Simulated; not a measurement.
# Pd5Ce, PBE: a self-consistent calculation at fixed positions

Program: an electronic-structure code (development build), plane waves with its own PAW datasets. The cell matches entry 1525516 of the Crystallography Open Database, at 1.000 times its volume per atom.

## Input

Lengths are in Å, energies in eV and positions fractional. Keys for the starting density, mixing and convergence are left out.

```yaml
crystal:
  lattice:
    - [2.68692, 4.653877, 0.0]
    - [-2.68692, 4.653877, 0.0]
    - [0.0, 0.0, 4.177653]
  atoms:
    - { symbol: Pd, position: [0.3333, 0.3334, 0.0] }
    - { symbol: Pd, position: [0.6666, 0.6667, 0.0] }
    - { symbol: Ce, position: [0.0, 0.0, 0.0] }
    - { symbol: Pd, position: [0.5, 0.5, 0.5] }
    - { symbol: Pd, position: [0.5, 0.0, 0.5] }
    - { symbol: Pd, position: [0.0, 0.5, 0.5] }
kpoints:
  mp_grid: { grid: [4, 4, 4], shift: [0.0, 0.0, 0.5] }
magnetization:
  spin_polarized: false
scf:
  occupations: { method: fermi_dirac }
  lower_state_search: "off"
hamiltonian:
  pseudopotentials: { kind: paw }
  xc: pbe
basis:
  ecutwfc: 420
```

## Result

- Free energy: -41442.5896 eV per cell, -6907.0983 eV per atom (its zero depends on the PAW datasets)
- Energy extrapolated to zero smearing: -41442.4179 eV per cell
- Valence electrons: 102
- k-points at the start of the run: 14
- Spin: not polarised

Electrons near each atom are the smooth valence density's integral over a sphere (radii in Å: Pd 1.40, Ce 1.40). The spheres may overlap, only waves up to 11 Å⁻¹ are summed, and the values aren't ionic charges.

| Atom | Electrons |
|---|---|
| Pd 1 | 17.53 |
| Pd 2 | 17.53 |
| Ce 3 | 9.24 |
| Pd 4 | 17.50 |
| Pd 5 | 17.50 |
| Pd 6 | 17.50 |

Long-wave Fourier components of the smooth valence density, as the integral over the cell of the density times exp(-iG·r), in electrons:

| h k l | d, Å | Re | Im |
|---|---|---|---|
| 0 1 0 | 4.654 | -22.1 | 0.00 |
| 1 0 0 | 4.654 | -22.1 | 0.00 |
| 1 1 0 | 4.654 | -22.1 | 0.00 |
| 0 0 1 | 4.178 | -7.16 | 0.00 |
| 0 1 1 | 3.109 | 4.82 | 0.00 |
| 0 1 -1 | 3.109 | 4.82 | 0.00 |
| 1 0 1 | 3.109 | 4.82 | 0.00 |
| 1 0 -1 | 3.109 | 4.82 | 0.00 |
| 1 1 1 | 3.109 | 4.82 | 0.00 |
| 1 1 -1 | 3.109 | 4.82 | 0.00 |
| 1 -1 0 | 2.687 | 14.1 | 0.01 |
| 1 2 0 | 2.687 | 14.1 | -0.01 |
| 2 1 0 | 2.687 | 14.1 | 0.01 |
| 0 2 0 | 2.327 | 20.6 | 0.01 |

This state isn't known to be the ground state. Spin polarisation was switched off, and a magnetic state may lie much lower.
